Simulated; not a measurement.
# YbS2K, r2SCAN: a self-consistent calculation at fixed positions

Program: an electronic-structure code (development build), plane waves with its own PAW datasets. The cell is a known structure type with other elements put in, at an estimated volume. It was generated, and needn't be a real material.

## Input

Lengths are in Å, energies in eV and positions fractional. Keys for the starting density, mixing and convergence are left out.

```yaml
crystal:
  lattice:
    - [4.182491, 0.0, 0.0]
    - [-2.091246, 3.622146, 0.0]
    - [-2.091246, 1.207382, 7.053017]
  atoms:
    - { symbol: Yb, position: [0.0, 0.0, 0.0] }
    - { symbol: S, position: [0.25723, 0.74277, 0.77169] }
    - { symbol: S, position: [0.74277, 0.25723, 0.22831] }
    - { symbol: K, position: [0.5, 0.5, 0.5] }
kpoints:
  mp_grid: { grid: [5, 5, 3], shift: [0.0, 0.0, 0.0] }
magnetization:
  spin_polarized: false
scf:
  occupations: { method: fermi_dirac }
  lower_state_search: standard
hamiltonian:
  pseudopotentials: { kind: paw }
  xc: r2scan
basis:
  ecutwfc: 500
```

## Result

- Free energy: -17167.1272 eV per cell, -4291.7818 eV per atom (its zero depends on the PAW datasets)
- Energy extrapolated to zero smearing: -17167.0189 eV per cell
- Valence electrons: 45
- k-points at the start of the run: 24
- Spin: not polarised

Electrons near each atom are the smooth valence density's integral over a sphere (radii in Å: Yb 1.40, S 1.32, K 1.40). The spheres may overlap, only waves up to 11 Å⁻¹ are summed, and the values aren't ionic charges.

| Atom | Electrons |
|---|---|
| Yb 1 | 21.81 |
| S 2 | 5.30 |
| S 3 | 5.30 |
| K 4 | 7.89 |

Long-wave Fourier components of the smooth valence density, as its integral over the cell times exp(-iG·r), in electrons:

| h k l | d, Å | Re | Im |
|---|---|---|---|
| 0 0 1 | 7.053 | 15.5 | 0.00 |
| 1 0 0 | 3.570 | 11.7 | 0.00 |
| 0 1 0 | 3.570 | 11.7 | 0.00 |
| 1 -1 -1 | 3.570 | 11.7 | 0.00 |
| 0 0 2 | 3.526 | 17.0 | 0.00 |
| 0 1 1 | 3.427 | 16.6 | 0.00 |
| 1 0 -1 | 3.427 | 16.6 | 0.00 |
| 1 -1 0 | 3.427 | 16.6 | 0.00 |
| 0 1 -1 | 2.989 | 26.6 | 0.00 |
| 1 0 1 | 2.989 | 26.6 | 0.00 |
| 1 -1 -2 | 2.989 | 26.6 | 0.00 |
| 1 -1 1 | 2.752 | 9.83 | 0.00 |
| 0 1 2 | 2.752 | 9.83 | 0.00 |
| 1 0 -2 | 2.752 | 9.83 | 0.00 |

This state isn't known to be the ground state.
